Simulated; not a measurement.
# Ba2Ti2O6, r2SCAN +U: a self-consistent calculation at fixed positions

Program: an electronic-structure code (development build), plane waves with its own PAW datasets. The cell matches entry 9016152 of the Crystallography Open Database, at 0.992 times its volume per atom.

## Input

Lengths are in Å, energies in eV and positions fractional. Keys for the starting density, mixing and convergence are left out.

```yaml
crystal:
  lattice:
    - [4.0052797, 0.01133083, 3.99388902]
    - [0.01136076, 3.993899, 0.0]
    - [3.98255819, -0.01133083, -3.99388902]
  atoms:
    - { symbol: Ba, position: [0.0, 0.0, 0.0] }
    - { symbol: Ba, position: [0.5, 0.0, 0.5] }
    - { symbol: Ti, position: [0.4845, 0.4845, 0.0] }
    - { symbol: Ti, position: [0.9845, 0.4845, 0.5] }
    - { symbol: O, position: [0.26305, 0.5086, 0.24555] }
    - { symbol: O, position: [0.76305, 0.5086, 0.74555] }
    - { symbol: O, position: [0.26305, 0.5086, 0.75445] }
    - { symbol: O, position: [0.76305, 0.5086, 0.25445] }
    - { symbol: O, position: [0.0086, 0.0175, 0.5] }
    - { symbol: O, position: [0.5086, 0.0175, 0.0] }
kpoints:
  mp_grid: { grid: [3, 5, 3], shift: [0.5, 0.5, 0.0] }
magnetization:
  spin_polarized: false
scf:
  occupations: { method: fermi_dirac }
hamiltonian:
  pseudopotentials: { kind: paw }
  xc: r2scan
  hubbard:
    projectors: all-electron-ortho-atomic
    sites: [{ species: Ti, l: d, u_eff: 1.8 }]
basis:
  ecutwfc: 500
```

## Result

- Free energy: -20364.5071 eV per cell, -2036.4507 eV per atom (its zero depends on the PAW datasets)
- Energy extrapolated to zero smearing: -20364.5071 eV per cell
- Valence electrons: 80
- k-points at the start of the run: 16
- Spin: not polarised

Electrons near each atom are the smooth valence density's integral over a sphere (radii in Å: Ba 1.40, Ti 1.40, O 0.95). The spheres may overlap, only waves up to 11 Å⁻¹ are summed, and the values aren't ionic charges.

| Atom | Electrons |
|---|---|
| Ba 1 | 7.44 |
| Ba 2 | 7.44 |
| Ti 3 | 11.89 |
| Ti 4 | 11.89 |
| O 5 | 5.77 |
| O 6 | 5.77 |
| O 7 | 5.77 |
| O 8 | 5.77 |
| O 9 | 5.77 |
| O 10 | 5.77 |

Eigenvalues of the Hubbard occupation matrices (for one spin):

- Ti 3 3d: 0.18 0.19 0.19 0.29 0.29
- Ti 4 3d: 0.18 0.19 0.19 0.29 0.29

Long-wave Fourier components of the smooth valence density, as its integral over the cell times exp(-iG·r), in electrons:

| h k l | d, Å | Re | Im |
|---|---|---|---|
| 1 0 1 | 3.994 | -17.0 | -1.73 |
| 1 0 -1 | 3.994 | -17.0 | -1.73 |
| 0 1 0 | 3.994 | -17.0 | -1.73 |
| 2 0 0 | 2.828 | 10.8 | 4.65 |
| 1 1 -1 | 2.828 | 10.8 | 4.65 |
| 1 1 1 | 2.828 | 10.8 | 4.65 |
| 0 0 2 | 2.820 | 10.9 | 0.00 |
| 1 -1 -1 | 2.820 | 10.9 | 0.00 |
| 1 -1 1 | 2.820 | 10.9 | 0.00 |
| 2 1 0 | 2.312 | 14.2 | -8.14 |
| 0 1 2 | 2.304 | 14.2 | -2.72 |
| 0 1 -2 | 2.304 | 14.2 | -2.72 |
| 2 -1 0 | 2.304 | 14.2 | -2.72 |
| 2 0 2 | 1.997 | 29.2 | -0.87 |

This state isn't known to be the ground state.
